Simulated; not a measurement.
# Br4Be2SrO6GeTe, a composed functional: a self-consistent calculation at fixed positions

Program: an electronic-structure code (development build), plane waves with its own PAW datasets. The cell is a stack of two films. It was generated, and needn't be a real material.

## Input

Lengths are in Å, energies in eV and positions fractional. Keys for the starting density, mixing and convergence are left out.

```yaml
crystal:
  lattice:
    - [6.802426, -0.014686, 0.006161]
    - [-2.007472, 4.760358, 0.037935]
    - [0.008012, 0.073608, 8.995443]
  atoms:
    - { symbol: Br, position: [0.759247, 0.837911, 0.462909] }
    - { symbol: Br, position: [0.211039, 0.572619, 0.356875] }
    - { symbol: Br, position: [0.95997, 0.940671, 0.058973] }
    - { symbol: Br, position: [0.575265, 0.254663, 0.237668] }
    - { symbol: Be, position: [0.485856, 0.957633, 0.413477] }
    - { symbol: Be, position: [0.481187, 0.454838, 0.405825] }
    - { symbol: Sr, position: [0.626448, 0.806842, 0.777682] }
    - { symbol: O, position: [0.959766, 0.171394, 0.755752] }
    - { symbol: O, position: [0.05847, 0.71181, 0.662523] }
    - { symbol: O, position: [0.823568, 0.529668, 0.899965] }
    - { symbol: O, position: [0.188066, 0.894068, 0.906618] }
    - { symbol: O, position: [0.280227, 0.449697, 0.807415] }
    - { symbol: O, position: [0.435632, 0.086663, 0.657715] }
    - { symbol: Ge, position: [0.062013, 0.519237, 0.845051] }
    - { symbol: Te, position: [0.188532, 0.089174, 0.71688] }
kpoints:
  mp_grid: { grid: [3, 4, 2], shift: [0.5, 0.5, 0.5] }
magnetization:
  spin_polarized: false
scf:
  occupations: { method: fermi_dirac, width: 0.0882 }
  lower_state_search: "off"
hamiltonian:
  pseudopotentials: { kind: paw }
  xc: { exchange: r2scan, correlation: pbe }
basis:
  ecutwfc: 500
```

## Result

- Free energy: -29617.7067 eV per cell, -1974.5138 eV per atom (its zero depends on the PAW datasets)
- Energy extrapolated to zero smearing: -29617.6437 eV per cell
- Valence electrons: 108
- k-points at the start of the run: 12
- Spin: not polarised

Electrons near each atom are the smooth valence density's integral over a sphere (radii in Å: Br 1.40, Be 1.31, Sr 1.40, O 0.95, Ge 1.40, Te 1.40). The spheres may overlap, only waves up to 11 Å⁻¹ are summed, and the values aren't ionic charges.

| Atom | Electrons |
|---|---|
| Br 1 | 6.22 |
| Br 2 | 6.17 |
| Br 3 | 6.08 |
| Br 4 | 6.22 |
| Be 5 | 1.97 |
| Be 6 | 2.01 |
| Sr 7 | 8.09 |
| O 8 | 5.99 |
| O 9 | 5.86 |
| O 10 | 5.74 |
| O 11 | 5.80 |
| O 12 | 6.00 |
| O 13 | 5.83 |
| Ge 14 | 15.15 |
| Te 15 | 15.73 |

Long-wave Fourier components of the smooth valence density, as its integral over the cell times exp(-iG·r), in electrons:

| h k l | d, Å | Re | Im |
|---|---|---|---|
| 0 0 1 | 8.995 | 5.16 | 45.2 |
| 1 0 0 | 6.262 | 19.9 | -16.2 |
| 1 0 1 | 5.159 | 30.2 | 19.5 |
| 1 0 -1 | 5.120 | -3.93 | -18.0 |
| 1 -1 0 | 4.795 | 0.39 | -6.17 |
| 0 1 0 | 4.755 | 3.56 | 4.92 |
| 0 0 2 | 4.497 | -28.8 | 16.5 |
| 1 -1 -1 | 4.250 | -4.58 | -4.29 |
| 0 1 1 | 4.233 | -8.66 | 4.32 |
| 1 -1 1 | 4.213 | -2.37 | -1.63 |
| 0 1 -1 | 4.176 | -7.25 | -2.74 |
| 1 0 2 | 3.667 | -0.05 | 20.5 |
| 1 0 -2 | 3.639 | -1.69 | 6.34 |
| 1 -1 -2 | 3.298 | 11.6 | 5.96 |

This state isn't known to be the ground state.
